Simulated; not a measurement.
# NS2Br6P, revPBE: a self-consistent calculation at fixed positions

Program: an electronic-structure code (development build), plane waves with its own PAW datasets. The cell is a known structure type with other elements put in, then strained and with its atoms displaced. It was generated, and needn't be a real material.

## Input

Lengths are in Å, energies in eV and positions fractional. Keys for the starting density, mixing and convergence are left out.

```yaml
crystal:
  lattice:
    - [0.181044, 0.184921, 7.345855]
    - [4.782507, -4.235047, 3.68768]
    - [4.512318, 4.131115, -3.449557]
  atoms:
    - { symbol: "N", position: [0.006475, 0.505765, 0.516309] }
    - { symbol: S, position: [0.171934, 0.319377, 0.679761] }
    - { symbol: S, position: [0.813493, 0.690122, 0.313431] }
    - { symbol: Br, position: [0.276846, 0.721791, 0.297599] }
    - { symbol: Br, position: [0.705155, 0.281458, 0.698287] }
    - { symbol: P, position: [0.993562, 0.009934, 0.995617] }
    - { symbol: Br, position: [0.238529, 0.161787, 0.163175] }
    - { symbol: Br, position: [0.228647, 0.836319, 0.827358] }
    - { symbol: Br, position: [0.765231, 0.170776, 0.175365] }
    - { symbol: Br, position: [0.754373, 0.831919, 0.811578] }
kpoints:
  mp_grid: { grid: [3, 3, 3], shift: [0.0, 0.0, 0.0] }
magnetization:
  spin_polarized: false
scf:
  occupations: { method: methfessel_paxton, width: 0.0598 }
  lower_state_search: "off"
hamiltonian:
  pseudopotentials: { kind: paw }
  xc: revpbe
basis:
  ecutwfc: 420
```

## Result

- Free energy: -19676.9908 eV per cell, -1967.6991 eV per atom (its zero depends on the PAW datasets)
- Energy extrapolated to zero smearing: -19676.9910 eV per cell
- Valence electrons: 64
- k-points at the start of the run: 14
- Spin: not polarised

Electrons near each atom are the smooth valence density's integral over a sphere (radii in Å: N 1.02, S 1.32, Br 1.40, P 1.39). The spheres may overlap, only waves up to 11 Å⁻¹ are summed, and the values aren't ionic charges.

| Atom | Electrons |
|---|---|
| N 1 | 5.17 |
| S 2 | 5.80 |
| S 3 | 5.36 |
| Br 4 | 6.01 |
| Br 5 | 6.03 |
| P 6 | 4.72 |
| Br 7 | 6.08 |
| Br 8 | 6.11 |
| Br 9 | 6.09 |
| Br 10 | 6.03 |

Long-wave Fourier components of the smooth valence density, as its integral over the cell times exp(-iG·r), in electrons:

| h k l | d, Å | Re | Im |
|---|---|---|---|
| 0 1 0 | 6.361 | 4.88 | 0.16 |
| 0 0 1 | 6.214 | 2.22 | 0.75 |
| 1 1 0 | 5.902 | 1.95 | 0.22 |
| 1 0 0 | 5.707 | 11.3 | 0.10 |
| 1 0 -1 | 5.616 | 1.86 | -0.77 |
| 1 1 -1 | 5.430 | 10.3 | -0.21 |
| 0 1 1 | 4.642 | 14.2 | -1.04 |
| 0 1 -1 | 4.271 | 11.3 | -0.28 |
| 2 1 -1 | 3.666 | 4.60 | 0.76 |
| 1 1 1 | 3.644 | 5.30 | -1.57 |
| 1 2 0 | 3.624 | 6.17 | -1.24 |
| 1 -1 -1 | 3.560 | 6.90 | -0.19 |
| 1 0 1 | 3.503 | -3.50 | -0.13 |
| 1 -1 0 | 3.489 | -3.72 | -0.15 |

This state isn't known to be the ground state.
